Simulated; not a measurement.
# Ga6Pb2SMg, PBE with spin-orbit coupling: a self-consistent calculation at fixed positions

Program: an electronic-structure code (development build), plane waves with its own PAW datasets. The cell is a known structure type with other elements put in, at an estimated volume. It was generated, and needn't be a real material.

## Input

Lengths are in Å, energies in eV and positions fractional. Keys for the starting density, mixing and convergence are left out.

```yaml
crystal:
  lattice:
    - [0.0, 4.359887, 4.359887]
    - [4.359887, 0.0, 4.359887]
    - [4.359887, 4.359887, 0.0]
  atoms:
    - { symbol: Ga, position: [0.7392, 0.2608, 0.2608] }
    - { symbol: Ga, position: [0.2608, 0.7392, 0.2608] }
    - { symbol: Ga, position: [0.2608, 0.7392, 0.7392] }
    - { symbol: Ga, position: [0.7392, 0.2608, 0.7392] }
    - { symbol: Ga, position: [0.2608, 0.2608, 0.7392] }
    - { symbol: Ga, position: [0.7392, 0.7392, 0.2608] }
    - { symbol: Pb, position: [0.25, 0.25, 0.25] }
    - { symbol: Pb, position: [0.75, 0.75, 0.75] }
    - { symbol: S, position: [0.5, 0.5, 0.5] }
    - { symbol: Mg, position: [0.0, 0.0, 0.0] }
kpoints:
  mp_grid: { grid: [4, 4, 4], shift: [0.0, 0.0, 0.0] }
magnetization:
  noncollinear: true
  spin_orbit: true
scf:
  occupations: { method: fermi_dirac }
hamiltonian:
  pseudopotentials: { kind: paw_fr }
  xc: pbe
basis:
  ecutwfc: 420
```

## Result

- Free energy: -49404.2611 eV per cell, -4940.4261 eV per atom (its zero depends on the PAW datasets)
- Energy extrapolated to zero smearing: -49404.1982 eV per cell
- Valence electrons: 122
- k-points at the start of the run: 8
- Spin: spinor wavefunctions, with every site's spin moment under 0.01 μB

Electrons near each atom are the smooth valence density's integral over a sphere (radii in Å: Ga 1.40, Pb 1.40, S 1.32, Mg 1.40). The spheres may overlap, only waves up to 11 Å⁻¹ are summed, and the values aren't ionic charges.

| Atom | Electrons |
|---|---|
| Ga 1 | 12.43 |
| Ga 2 | 12.43 |
| Ga 3 | 12.43 |
| Ga 4 | 12.43 |
| Ga 5 | 12.43 |
| Ga 6 | 12.43 |
| Pb 7 | 12.15 |
| Pb 8 | 12.15 |
| S 9 | 6.77 |
| Mg 10 | 10.16 |

Long-wave Fourier components of the smooth valence density, as its integral over the cell times exp(-iG·r), in electrons:

| h k l | d, Å | Re | Im |
|---|---|---|---|
| 0 0 1 | 5.034 | -0.28 | 0.00 |
| 0 1 0 | 5.034 | -0.28 | 0.00 |
| 1 0 0 | 5.034 | -0.28 | 0.00 |
| 1 1 1 | 5.034 | -0.28 | 0.00 |
| 0 1 1 | 4.360 | 13.6 | 0.00 |
| 1 0 1 | 4.360 | 13.6 | 0.00 |
| 1 1 0 | 4.360 | 13.6 | 0.00 |
| 0 1 -1 | 3.083 | 7.30 | 0.00 |
| 1 0 -1 | 3.083 | 7.30 | 0.00 |
| 1 1 2 | 3.083 | 7.30 | 0.00 |
| 1 2 1 | 3.083 | 7.30 | 0.00 |
| 1 -1 0 | 3.083 | 7.30 | 0.00 |
| 2 1 1 | 3.083 | 7.30 | 0.00 |
| 0 1 2 | 2.629 | 5.68 | 0.00 |

This state isn't known to be the ground state.
